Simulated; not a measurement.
# I2Ge2Se4Mn2, PBE: a self-consistent calculation at fixed positions

Program: an electronic-structure code (development build), plane waves with its own PAW datasets. The cell is a known structure type with other elements put in, then strained and with its atoms displaced. It was generated, and needn't be a real material.

## Input

Lengths are in Å, energies in eV and positions fractional. Keys for the starting density, mixing and convergence are left out.

```yaml
crystal:
  lattice:
    - [-0.029882, 3.97106, 0.033131]
    - [6.594209, -2.034837, -0.147859]
    - [0.420445, -0.08459, -10.191177]
  atoms:
    - { symbol: I, position: [0.354262, 0.725473, 0.926724] }
    - { symbol: I, position: [0.653556, 0.287356, 0.075284] }
    - { symbol: Ge, position: [0.31719, 0.562571, 0.321291] }
    - { symbol: Ge, position: [0.710458, 0.390318, 0.678576] }
    - { symbol: Se, position: [0.087755, 0.135278, 0.758074] }
    - { symbol: Se, position: [0.95785, 0.848753, 0.270431] }
    - { symbol: Se, position: [0.352353, 0.733295, 0.561575] }
    - { symbol: Se, position: [0.64912, 0.294625, 0.452236] }
    - { symbol: Mn, position: [0.959571, 0.021101, 0.505491] }
    - { symbol: Mn, position: [0.023268, 0.028952, 0.013155] }
kpoints:
  mp_grid: { grid: [5, 3, 2], shift: [0.5, 0.5, 0.5] }
magnetization:
  spin_polarized: false
scf:
  occupations: { method: fermi_dirac }
  lower_state_search: "off"
hamiltonian:
  pseudopotentials: { kind: paw }
  xc: pbe
basis:
  ecutwfc: 420
```

## Result

- Free energy: -53288.4841 eV per cell, -5328.8484 eV per atom (its zero depends on the PAW datasets)
- Energy extrapolated to zero smearing: -53288.2107 eV per cell
- Valence electrons: 156
- k-points at the start of the run: 15
- Spin: not polarised

Electrons near each atom are the smooth valence density's integral over a sphere (radii in Å: I 1.40, Ge 1.40, Se 1.40, Mn 1.40). The spheres may overlap, only waves up to 11 Å⁻¹ are summed, and the values aren't ionic charges.

| Atom | Electrons |
|---|---|
| I 1 | 15.02 |
| I 2 | 15.05 |
| Ge 3 | 12.46 |
| Ge 4 | 12.61 |
| Se 5 | 14.88 |
| Se 6 | 14.83 |
| Se 7 | 14.81 |
| Se 8 | 14.98 |
| Mn 9 | 13.99 |
| Mn 10 | 14.05 |

Long-wave Fourier components of the smooth valence density, as its integral over the cell times exp(-iG·r), in electrons:

| h k l | d, Å | Re | Im |
|---|---|---|---|
| 0 0 1 | 10.180 | -13.0 | 0.49 |
| 0 1 0 | 6.568 | 12.4 | -5.73 |
| 0 1 1 | 5.679 | 19.5 | 2.24 |
| 0 1 -1 | 5.372 | -2.68 | -4.33 |
| 0 0 2 | 5.090 | 21.4 | -0.17 |
| 0 1 2 | 4.147 | -1.95 | -4.77 |
| 0 1 -2 | 3.909 | 27.2 | -1.57 |
| 1 -1 0 | 3.816 | 6.64 | 0.07 |
| 1 0 0 | 3.786 | 9.33 | -0.98 |
| 1 -1 -1 | 3.612 | 9.93 | 2.03 |
| 1 0 1 | 3.551 | 9.75 | -6.65 |
| 1 0 -1 | 3.546 | -2.72 | -4.58 |
| 1 -1 1 | 3.534 | -3.51 | -5.57 |
| 0 0 3 | 3.393 | 14.1 | -0.79 |

This state isn't known to be the ground state.
